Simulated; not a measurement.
# F2S2Ce2, revPBE0: a self-consistent calculation at fixed positions

Program: an electronic-structure code (development build), plane waves with its own PAW datasets. The cell matches entry 1525884 of the Crystallography Open Database, at 0.991 times its volume per atom.

## Input

Lengths are in Å, energies in eV and positions fractional. Keys for the starting density, mixing and convergence are left out.

```yaml
crystal:
  lattice:
    - [3.98021144, 0.0, 0.0]
    - [0.0, 3.98021144, 0.0]
    - [0.0, 0.0, 6.92730489]
  atoms:
    - { symbol: F, position: [0.75, 0.25, 0.0] }
    - { symbol: F, position: [0.25, 0.75, 0.0] }
    - { symbol: S, position: [0.25, 0.25, 0.648] }
    - { symbol: S, position: [0.75, 0.75, 0.352] }
    - { symbol: Ce, position: [0.25, 0.25, 0.2316], spin: 1.0 }
    - { symbol: Ce, position: [0.75, 0.75, 0.7684], spin: -1.0 }
kpoints:
  mp_grid: { grid: [5, 5, 3], shift: [0, 0, 0] }
magnetization:
  spin_polarized: true
scf:
  occupations: { method: cold, width: 0.1609 }
hamiltonian:
  pseudopotentials: { kind: paw }
  xc: revpbe0
basis:
  ecutwfc: 420
```

## Result

- Free energy: -16607.9044 eV per cell, -2767.9841 eV per atom (its zero depends on the PAW datasets)
- Energy extrapolated to zero smearing: -16607.9044 eV per cell
- Valence electrons: 50
- k-points at the start of the run: 12
- Spin: collinear
- Total spin moment of the cell: about 0.0 μB

Electrons near each atom are the smooth valence density's integral over a sphere (radii in Å: F 0.96, S 1.32, Ce 1.40). The spheres may overlap, only waves up to 11 Å⁻¹ are summed, and the values aren't ionic charges. The spin moments are the program's own, from other spheres that don't overlap.

| Atom | Electrons | Spin moment, μB |
|---|---|---|
| F 1 | 6.77 | 0.00 |
| F 2 | 6.77 | 0.00 |
| S 3 | 5.47 | 0.01 |
| S 4 | 5.47 | -0.01 |
| Ce 5 | 9.18 | 0.96 |
| Ce 6 | 9.18 | -0.96 |

Long-wave Fourier components of the smooth valence density, as its integral over the cell times exp(-iG·r), in electrons:

| h k l | d, Å | Re | Im |
|---|---|---|---|
| 0 0 1 | 6.927 | 9.31 | 0.00 |
| 0 0 2 | 3.464 | -1.20 | 0.00 |
| 0 1 1 | 3.451 | -5.74 | 0.00 |
| 0 1 -1 | 3.451 | 5.74 | 0.00 |
| 1 0 1 | 3.451 | -5.74 | 0.00 |
| 1 0 -1 | 3.451 | 5.74 | 0.00 |
| 1 1 0 | 2.814 | -2.34 | 0.00 |
| 1 -1 0 | 2.814 | 2.34 | 0.00 |
| 0 1 2 | 2.613 | -5.50 | 0.00 |
| 0 1 -2 | 2.613 | 5.50 | 0.00 |
| 1 0 2 | 2.613 | -5.50 | 0.00 |
| 1 0 -2 | 2.613 | 5.50 | 0.00 |
| 1 1 1 | 2.607 | 11.8 | 0.00 |
| 1 1 -1 | 2.607 | 11.8 | 0.00 |

This state isn't known to be the ground state. A hybrid can settle in a wrong state on a partly filled d or f shell, so these values are doubtful.
